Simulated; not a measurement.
# PdCa7F16, PBE: a self-consistent calculation at fixed positions

Program: an electronic-structure code (development build), plane waves with its own PAW datasets. The cell is a crystal's, with a point defect. It was generated, and needn't be a real material.

## Input

Lengths are in Å, energies in eV and positions fractional. Keys for the starting density, mixing and convergence are left out.

```yaml
crystal:
  lattice:
    - [0.0, 5.48679425, 5.48679425]
    - [5.48679425, 0.0, 5.48679425]
    - [5.48679425, 5.48679425, 0.0]
  atoms:
    - { symbol: Pd, position: [0.0, 0.0, 0.0], spin: -0.27 }
    - { symbol: Ca, position: [0.0, 0.0, 0.5] }
    - { symbol: Ca, position: [0.0, 0.5, 0.0] }
    - { symbol: Ca, position: [0.0, 0.5, 0.5] }
    - { symbol: Ca, position: [0.5, 0.0, 0.0] }
    - { symbol: Ca, position: [0.5, 0.0, 0.5] }
    - { symbol: Ca, position: [0.5, 0.5, 0.0] }
    - { symbol: Ca, position: [0.5, 0.5, 0.5] }
    - { symbol: F, position: [0.124214743, 0.124214743, 0.124214743] }
    - { symbol: F, position: [0.124214743, 0.124214743, 0.62735577] }
    - { symbol: F, position: [0.124214743, 0.62735577, 0.124214743] }
    - { symbol: F, position: [0.125, 0.625, 0.625] }
    - { symbol: F, position: [0.62735577, 0.124214743, 0.124214743] }
    - { symbol: F, position: [0.625, 0.125, 0.625] }
    - { symbol: F, position: [0.625, 0.625, 0.125] }
    - { symbol: F, position: [0.625, 0.625, 0.625] }
    - { symbol: F, position: [0.375, 0.375, 0.375] }
    - { symbol: F, position: [0.375, 0.375, 0.875] }
    - { symbol: F, position: [0.375, 0.875, 0.375] }
    - { symbol: F, position: [0.37264423, 0.875785257, 0.875785257] }
    - { symbol: F, position: [0.875, 0.375, 0.375] }
    - { symbol: F, position: [0.875785257, 0.37264423, 0.875785257] }
    - { symbol: F, position: [0.875785257, 0.875785257, 0.37264423] }
    - { symbol: F, position: [0.875785257, 0.875785257, 0.875785257] }
kpoints:
  mp_grid: { grid: [3, 3, 3], shift: [0.0, 0.0, 0.0] }
magnetization:
  spin_polarized: true
scf:
  occupations: { method: fermi_dirac }
hamiltonian:
  pseudopotentials: { kind: paw }
  xc: pbe
basis:
  ecutwfc: 420
```

## Result

- Free energy: -32665.0996 eV per cell, -1361.0458 eV per atom (its zero depends on the PAW datasets)
- Valence electrons: 200
- Spin: collinear
- Total spin moment of the cell: about -2.0 μB

Electrons near each atom are the smooth valence density's integral over a sphere (radii in Å: Pd 1.40, Ca 1.40, F 0.96). The spheres may overlap, only waves up to 11 Å⁻¹ are summed, and the values aren't ionic charges. The spin moments are the program's own, from other spheres that don't overlap.

| Atom | Electrons | Spin moment, μB |
|---|---|---|
| Pd 1 | 16.64 | -1.42 |
| Ca 2 | 8.49 | 0.00 |
| Ca 3 | 8.49 | 0.00 |
| Ca 4 | 8.49 | 0.00 |
| Ca 5 | 8.49 | 0.00 |
| Ca 6 | 8.49 | 0.00 |
| Ca 7 | 8.49 | 0.00 |
| Ca 8 | 8.49 | 0.00 |
| F 9 | 6.71 | -0.06 |
| F 10 | 6.71 | -0.06 |
| F 11 | 6.71 | -0.06 |
| F 12 | 6.74 | 0.00 |
| F 13 | 6.71 | -0.06 |
| F 14 | 6.74 | 0.00 |
| F 15 | 6.74 | 0.00 |
| F 16 | 6.74 | 0.00 |
| F 17 | 6.74 | 0.00 |
| F 18 | 6.74 | 0.00 |
| F 19 | 6.74 | 0.00 |
| F 20 | 6.71 | -0.06 |
| F 21 | 6.74 | 0.00 |
| F 22 | 6.71 | -0.06 |
| F 23 | 6.71 | -0.06 |
| F 24 | 6.71 | -0.06 |

Long-wave Fourier components of the smooth valence density, as its integral over the cell times exp(-iG·r), in electrons:

| h k l | d, Å | Re | Im |
|---|---|---|---|
| 0 1 0 | 6.336 | 7.86 | 0.00 |
| 1 0 0 | 6.336 | 7.86 | 0.00 |
| 0 0 1 | 6.336 | 7.86 | 0.00 |
| 1 1 1 | 6.336 | 7.86 | 0.00 |
| 0 1 1 | 5.487 | 7.98 | 0.00 |
| 1 0 1 | 5.487 | 7.98 | 0.00 |
| 1 1 0 | 5.487 | 7.98 | 0.00 |
| 1 -1 0 | 3.880 | 6.71 | 0.00 |
| 0 1 -1 | 3.880 | 6.71 | 0.00 |
| 1 0 -1 | 3.880 | 6.71 | 0.00 |
| 1 2 1 | 3.880 | 6.71 | 0.00 |
| 2 1 1 | 3.880 | 6.71 | 0.00 |
| 1 1 2 | 3.880 | 6.71 | 0.00 |
| 0 1 2 | 3.309 | 6.37 | 0.00 |

This state isn't known to be the ground state.
